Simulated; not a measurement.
# Si4Se8, PBE: a self-consistent calculation at fixed positions

Program: an electronic-structure code (development build), plane waves with its own PAW datasets. The cell is a slab in vacuum. It was generated, and needn't be a real material.

## Input

Lengths are in Å, energies in eV and positions fractional. Keys for the starting density, mixing and convergence are left out.

```yaml
crystal:
  lattice:
    - [6.552632, 0.0, 0.0]
    - [0.86968, 6.50098, 0.0]
    - [0.0, 0.0, 18.430142]
  atoms:
    - { symbol: Si, position: [0.39224, 0.610351, 0.177183] }
    - { symbol: Si, position: [0.860106, 0.119939, 0.40523] }
    - { symbol: Si, position: [0.119795, 0.859077, 0.061341] }
    - { symbol: Si, position: [0.607716, 0.367077, 0.293514] }
    - { symbol: Se, position: [0.27194, 0.988634, 0.157636] }
    - { symbol: Se, position: [0.741508, 0.492436, 0.401752] }
    - { symbol: Se, position: [0.226045, 0.522995, 0.069718] }
    - { symbol: Se, position: [0.710486, 0.020038, 0.294976] }
    - { symbol: Se, position: [0.722994, 0.52225, 0.184708] }
    - { symbol: Se, position: [0.217162, 0.053208, 0.415684] }
    - { symbol: Se, position: [0.792754, 0.982569, 0.051967] }
    - { symbol: Se, position: [0.263375, 0.480925, 0.278368] }
kpoints:
  mp_grid: { grid: [3, 3, 1], shift: [0.0, 0.5, 0.0] }
magnetization:
  spin_polarized: false
scf:
  occupations: { method: fermi_dirac }
  lower_state_search: "off"
hamiltonian:
  pseudopotentials: { kind: paw }
  xc: pbe
basis:
  ecutwfc: 420
```

## Result

- Free energy: -46297.0616 eV per cell, -3858.0885 eV per atom (its zero depends on the PAW datasets)
- Energy extrapolated to zero smearing: -46297.0071 eV per cell
- Valence electrons: 144
- k-points at the start of the run: 5
- Spin: not polarised

Electrons near each atom are the smooth valence density's integral over a sphere (radii in Å: Si 1.40, Se 1.40). The spheres may overlap, only waves up to 11 Å⁻¹ are summed, and the values aren't ionic charges.

| Atom | Electrons |
|---|---|
| Si 1 | 3.65 |
| Si 2 | 3.13 |
| Si 3 | 3.58 |
| Si 4 | 3.53 |
| Se 5 | 15.00 |
| Se 6 | 14.94 |
| Se 7 | 15.10 |
| Se 8 | 15.01 |
| Se 9 | 15.11 |
| Se 10 | 14.81 |
| Se 11 | 14.94 |
| Se 12 | 15.11 |

Long-wave Fourier components of the smooth valence density, as its integral over the cell times exp(-iG·r), in electrons:

| h k l | d, Å | Re | Im |
|---|---|---|---|
| 0 0 1 | 18.430 | 11.6 | -98.1 |
| 0 0 2 | 9.215 | -10.5 | -5.09 |
| 0 1 0 | 6.501 | -0.79 | -2.33 |
| 1 0 0 | 6.495 | -1.47 | -0.35 |
| 0 0 3 | 6.143 | 7.35 | -32.8 |
| 0 1 1 | 6.131 | -1.81 | 21.3 |
| 0 1 -1 | 6.131 | 3.72 | 8.94 |
| 1 0 1 | 6.125 | 3.34 | 0.32 |
| 1 0 -1 | 6.125 | 2.36 | -14.7 |
| 0 1 2 | 5.312 | 29.7 | 4.32 |
| 0 1 -2 | 5.312 | -2.60 | 1.10 |
| 1 0 2 | 5.309 | 3.00 | -3.41 |
| 1 0 -2 | 5.309 | 30.1 | -3.23 |
| 1 1 0 | 4.933 | 8.69 | 0.79 |

This state isn't known to be the ground state.
